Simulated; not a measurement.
# Co5Tm, a composed functional: a self-consistent calculation at fixed positions

Program: an electronic-structure code (development build), plane waves with its own PAW datasets. The cell is a known structure type with other elements put in, at an estimated volume. It was generated, and needn't be a real material.

## Input

Lengths are in Å, energies in eV and positions fractional. Keys for the starting density, mixing and convergence are left out.

```yaml
crystal:
  lattice:
    - [4.880841, 0.0, 0.0]
    - [-2.440421, 4.226933, 0.0]
    - [0.0, 0.0, 4.045166]
  atoms:
    - { symbol: Co, position: [0.5, 0.0, 0.5] }
    - { symbol: Co, position: [0.5, 0.5, 0.5] }
    - { symbol: Co, position: [0.0, 0.5, 0.5] }
    - { symbol: Tm, position: [0.0, 0.0, 0.0] }
    - { symbol: Co, position: [0.3333, 0.6667, 0.0] }
    - { symbol: Co, position: [0.6666, 0.3333, 0.0] }
kpoints:
  mp_grid: { grid: [4, 4, 5], shift: [0.0, 0.0, 0.5] }
magnetization:
  spin_polarized: false
scf:
  occupations: { method: gaussian, width: 0.0668 }
  lower_state_search: "off"
hamiltonian:
  pseudopotentials: { kind: paw }
  xc: { exchange: { slater: 0.49, pbe: 0.51 }, correlation: lda }
basis:
  ecutwfc: 420
```

## Result

- Free energy: -38388.6405 eV per cell, -6398.1067 eV per atom (its zero depends on the PAW datasets)
- Energy extrapolated to zero smearing: -38388.6086 eV per cell
- Valence electrons: 108
- k-points at the start of the run: 21
- Spin: not polarised

Electrons near each atom are the smooth valence density's integral over a sphere (radii in Å: Co 1.39, Tm 1.40). The spheres may overlap, only waves up to 11 Å⁻¹ are summed, and the values aren't ionic charges.

| Atom | Electrons |
|---|---|
| Co 1 | 16.91 |
| Co 2 | 16.92 |
| Co 3 | 16.92 |
| Tm 4 | 20.98 |
| Co 5 | 16.86 |
| Co 6 | 16.86 |

Long-wave Fourier components of the smooth valence density, as its integral over the cell times exp(-iG·r), in electrons:

| h k l | d, Å | Re | Im |
|---|---|---|---|
| 0 1 0 | 4.227 | -10.4 | 0.00 |
| 1 0 0 | 4.227 | -10.4 | 0.00 |
| 1 -1 0 | 4.227 | -10.4 | 0.00 |
| 0 0 1 | 4.045 | 4.00 | 0.00 |
| 0 1 1 | 2.922 | 15.5 | 0.00 |
| 0 1 -1 | 2.922 | 15.5 | 0.00 |
| 1 0 1 | 2.922 | 15.5 | 0.00 |
| 1 0 -1 | 2.922 | 15.5 | 0.00 |
| 1 -1 1 | 2.922 | 15.5 | 0.00 |
| 1 -1 -1 | 2.922 | 15.5 | 0.00 |
| 1 1 0 | 2.440 | 24.8 | 0.01 |
| 1 -2 0 | 2.440 | 24.8 | 0.01 |
| 2 -1 0 | 2.440 | 24.8 | 0.01 |
| 0 2 0 | 2.114 | 32.2 | 0.00 |

This state isn't known to be the ground state.
